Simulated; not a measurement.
# Ba2P2Hf2, PBE: a self-consistent calculation at fixed positions

Program: an electronic-structure code (development build), plane waves with its own PAW datasets. The cell is a known structure type with other elements put in, then strained and with its atoms displaced. It was generated, and needn't be a real material.

## Input

Lengths are in Å, energies in eV and positions fractional. Keys for the starting density, mixing and convergence are left out.

```yaml
crystal:
  lattice:
    - [2.341865, 3.916525, -0.026365]
    - [-2.362629, 3.928513, -0.028986]
    - [0.005145, -0.062748, 8.983802]
  atoms:
    - { symbol: Ba, position: [0.985518, 0.007675, 0.991168] }
    - { symbol: Ba, position: [0.003191, 0.990661, 0.503211] }
    - { symbol: P, position: [0.338382, 0.335373, 0.249018] }
    - { symbol: P, position: [0.670681, 0.688116, 0.749811] }
    - { symbol: Hf, position: [0.345669, 0.331047, 0.743516] }
    - { symbol: Hf, position: [0.659045, 0.668096, 0.249991] }
kpoints:
  mp_grid: { grid: [5, 5, 2], shift: [0.5, 0.5, 0.0] }
magnetization:
  spin_polarized: false
scf:
  occupations: { method: fermi_dirac }
  lower_state_search: "off"
hamiltonian:
  pseudopotentials: { kind: paw }
  xc: pbe
basis:
  ecutwfc: 420
```

## Result

- Free energy: -44854.6553 eV per cell, -7475.7759 eV per atom (its zero depends on the PAW datasets)
- Energy extrapolated to zero smearing: -44854.5149 eV per cell
- Valence electrons: 82
- k-points at the start of the run: 26
- Spin: not polarised

Electrons near each atom are the smooth valence density's integral over a sphere (radii in Å: Ba 1.40, P 1.39, Hf 1.40). The spheres may overlap, only waves up to 11 Å⁻¹ are summed, and the values aren't ionic charges.

| Atom | Electrons |
|---|---|
| Ba 1 | 7.45 |
| Ba 2 | 7.46 |
| P 3 | 4.55 |
| P 4 | 4.57 |
| Hf 5 | 23.97 |
| Hf 6 | 23.95 |

Long-wave Fourier components of the smooth valence density, as its integral over the cell times exp(-iG·r), in electrons:

| h k l | d, Å | Re | Im |
|---|---|---|---|
| 0 0 1 | 8.983 | -0.99 | 0.65 |
| 0 0 2 | 4.492 | -37.0 | -1.35 |
| 0 1 0 | 4.044 | -12.0 | 0.19 |
| 1 0 0 | 4.025 | -15.0 | 0.79 |
| 1 1 0 | 3.922 | -11.2 | 0.98 |
| 0 1 -1 | 3.699 | -29.0 | -0.67 |
| 1 0 -1 | 3.682 | -27.5 | 1.15 |
| 0 1 1 | 3.676 | 29.7 | 0.99 |
| 1 0 1 | 3.665 | 28.3 | 1.17 |
| 1 1 -1 | 3.613 | 30.5 | -0.96 |
| 1 1 1 | 3.576 | -29.7 | -0.37 |
| 0 1 -2 | 3.018 | 26.7 | -1.04 |
| 1 0 -2 | 3.007 | 29.0 | -1.20 |
| 0 0 3 | 2.994 | 2.03 | 0.90 |

This state isn't known to be the ground state.
